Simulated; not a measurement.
# Rh4H8Sm4, a composed functional: a self-consistent calculation at fixed positions

Program: an electronic-structure code (development build), plane waves with its own PAW datasets. The cell is a known structure type with other elements put in, at an estimated volume. It was generated, and needn't be a real material.

## Input

Lengths are in Å, energies in eV and positions fractional. Keys for the starting density, mixing and convergence are left out.

```yaml
crystal:
  lattice:
    - [3.913678, 0.0, 0.0]
    - [0.0, 3.913678, 0.0]
    - [0.0, 0.0, 15.217919]
  atoms:
    - { symbol: Rh, position: [0.148, 0.1533, 0.594] }
    - { symbol: Rh, position: [0.8467, 0.148, 0.344] }
    - { symbol: Rh, position: [0.852, 0.8467, 0.094] }
    - { symbol: Rh, position: [0.1533, 0.852, 0.844] }
    - { symbol: H, position: [0.145, 0.165, 0.4605] }
    - { symbol: H, position: [0.835, 0.145, 0.2105] }
    - { symbol: H, position: [0.855, 0.835, 0.9605] }
    - { symbol: H, position: [0.165, 0.855, 0.7105] }
    - { symbol: H, position: [0.15, 0.647, 0.637] }
    - { symbol: H, position: [0.353, 0.15, 0.387] }
    - { symbol: H, position: [0.85, 0.353, 0.137] }
    - { symbol: H, position: [0.647, 0.85, 0.887] }
    - { symbol: Sm, position: [0.3485, 0.3517, 0.0] }
    - { symbol: Sm, position: [0.6483, 0.3485, 0.75] }
    - { symbol: Sm, position: [0.6515, 0.6483, 0.5] }
    - { symbol: Sm, position: [0.3517, 0.6515, 0.25] }
kpoints:
  mp_grid: { grid: [5, 5, 2], shift: [0.5, 0.5, 0.0] }
magnetization:
  spin_polarized: false
scf:
  occupations: { method: fermi_dirac }
  lower_state_search: standard
hamiltonian:
  pseudopotentials: { kind: paw }
  xc: { exchange: r2scan, correlation: pbe }
basis:
  ecutwfc: 500
```

## Result

- Free energy: -58799.3147 eV per cell, -3674.9572 eV per atom (its zero depends on the PAW datasets)
- Energy extrapolated to zero smearing: -58798.9950 eV per cell
- Valence electrons: 140
- k-points at the start of the run: 14
- Spin: not polarised

Electrons near each atom are the smooth valence density's integral over a sphere (radii in Å: Rh 1.40, H 0.66, Sm 1.40). The spheres may overlap, only waves up to 11 Å⁻¹ are summed, and the values aren't ionic charges.

| Atom | Electrons |
|---|---|
| Rh 1 | 16.20 |
| Rh 2 | 16.20 |
| Rh 3 | 16.20 |
| Rh 4 | 16.20 |
| H 5 | 0.59 |
| H 6 | 0.59 |
| H 7 | 0.59 |
| H 8 | 0.59 |
| H 9 | 0.59 |
| H 10 | 0.59 |
| H 11 | 0.59 |
| H 12 | 0.59 |
| Sm 13 | 13.65 |
| Sm 14 | 13.65 |
| Sm 15 | 13.65 |
| Sm 16 | 13.65 |

Long-wave Fourier components of the smooth valence density, as its integral over the cell times exp(-iG·r), in electrons:

| h k l | d, Å | Re | Im |
|---|---|---|---|
| 0 1 0 | 3.914 | 6.63 | 0.00 |
| 1 0 0 | 3.914 | 6.63 | 0.00 |
| 0 0 4 | 3.804 | 4.76 | -32.7 |
| 0 1 1 | 3.790 | 8.73 | 13.1 |
| 0 1 -1 | 3.790 | -8.73 | 13.1 |
| 1 0 1 | 3.790 | 13.1 | -8.73 |
| 1 0 -1 | 3.790 | -13.1 | -8.73 |
| 0 1 2 | 3.480 | -0.45 | 2.25 |
| 0 1 -2 | 3.480 | -0.45 | -2.25 |
| 1 0 2 | 3.480 | 0.45 | -2.25 |
| 1 0 -2 | 3.480 | 0.45 | 2.25 |
| 0 1 3 | 3.099 | -1.74 | -33.5 |
| 0 1 -3 | 3.099 | 1.74 | -33.5 |
| 1 0 3 | 3.099 | 33.5 | -1.74 |

This state isn't known to be the ground state.
